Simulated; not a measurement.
# PbCrO3, PBE with spin-orbit coupling: a self-consistent calculation at fixed positions

Program: an electronic-structure code (development build), plane waves with its own PAW datasets. The cell is a known structure type with other elements put in, at an estimated volume. It was generated, and needn't be a real material.

## Input

Lengths are in Å, energies in eV and positions fractional. Keys for the starting density, mixing and convergence are left out.

```yaml
crystal:
  lattice:
    - [3.89693114, 0.0, 0.0]
    - [0.0, 3.89693114, 0.0]
    - [0.0, 0.0, 3.96184242]
  atoms:
    - { symbol: Pb, position: [0.0, 0.0, 0.0] }
    - { symbol: Cr, position: [0.5, 0.5, 0.523], spin: 3, spin_axis: [1.0, 0.0, 0.0] }
    - { symbol: O, position: [0.5, 0.5, 0.061] }
    - { symbol: O, position: [0.5, 0.0, 0.563] }
    - { symbol: O, position: [0.0, 0.5, 0.563] }
kpoints:
  mp_grid: { grid: [5, 5, 5], shift: [0.0, 0.0, 0.5] }
magnetization:
  noncollinear: true
  spin_orbit: true
scf:
  occupations: { method: fermi_dirac }
hamiltonian:
  pseudopotentials: { kind: paw_fr }
  xc: pbe
basis:
  ecutwfc: 420
```

## Result

- Free energy: -17025.1148 eV per cell, -3405.0230 eV per atom (its zero depends on the PAW datasets)
- Energy extrapolated to zero smearing: -17025.0693 eV per cell
- Valence electrons: 46
- k-points at the start of the run: 45
- Spin: spinor wavefunctions
- Total spin moment of the cell: about (2.0, 0.0, 0.0) μB

Electrons near each atom are the smooth valence density's integral over a sphere (radii in Å: Pb 1.40, Cr 1.40, O 0.95). The spheres may overlap, only waves up to 11 Å⁻¹ are summed, and the values aren't ionic charges. The spin moments are the program's own, under a smooth weight round each atom that overlaps its neighbours', so an atom can show some of a neighbour's spin and they needn't add up to the total.

| Atom | Electrons | Spin moment (x, y, z), μB |
|---|---|---|
| Pb 1 | 11.81 | 0.00, 0.00, 0.00 |
| Cr 2 | 14.29 | 1.84, 0.00, 0.00 |
| O 3 | 5.64 | 0.17, 0.00, 0.00 |
| O 4 | 5.65 | 0.17, 0.00, 0.00 |
| O 5 | 5.65 | 0.17, 0.00, 0.00 |

Long-wave Fourier components of the smooth valence density, as the integral over the cell of the density times exp(-iG·r), in electrons:

| h k l | d, Å | Re | Im |
|---|---|---|---|
| 0 0 1 | 3.962 | -5.90 | 3.53 |
| 0 1 0 | 3.897 | -6.40 | 0.00 |
| 1 0 0 | 3.897 | -6.40 | 0.00 |
| 0 1 1 | 2.778 | 11.6 | 0.34 |
| 0 1 -1 | 2.778 | 11.6 | -0.34 |
| 1 0 1 | 2.778 | 11.6 | 0.34 |
| 1 0 -1 | 2.778 | 11.6 | -0.34 |
| 1 1 0 | 2.756 | 11.3 | 0.00 |
| 1 -1 0 | 2.756 | 11.3 | 0.00 |
| 1 1 1 | 2.262 | 7.64 | -3.00 |
| 1 1 -1 | 2.262 | 7.64 | 3.00 |
| 1 -1 1 | 2.262 | 7.64 | -3.00 |
| 1 -1 -1 | 2.262 | 7.64 | 3.00 |
| 0 0 2 | 1.981 | 16.7 | -8.16 |

This state isn't known to be the ground state.
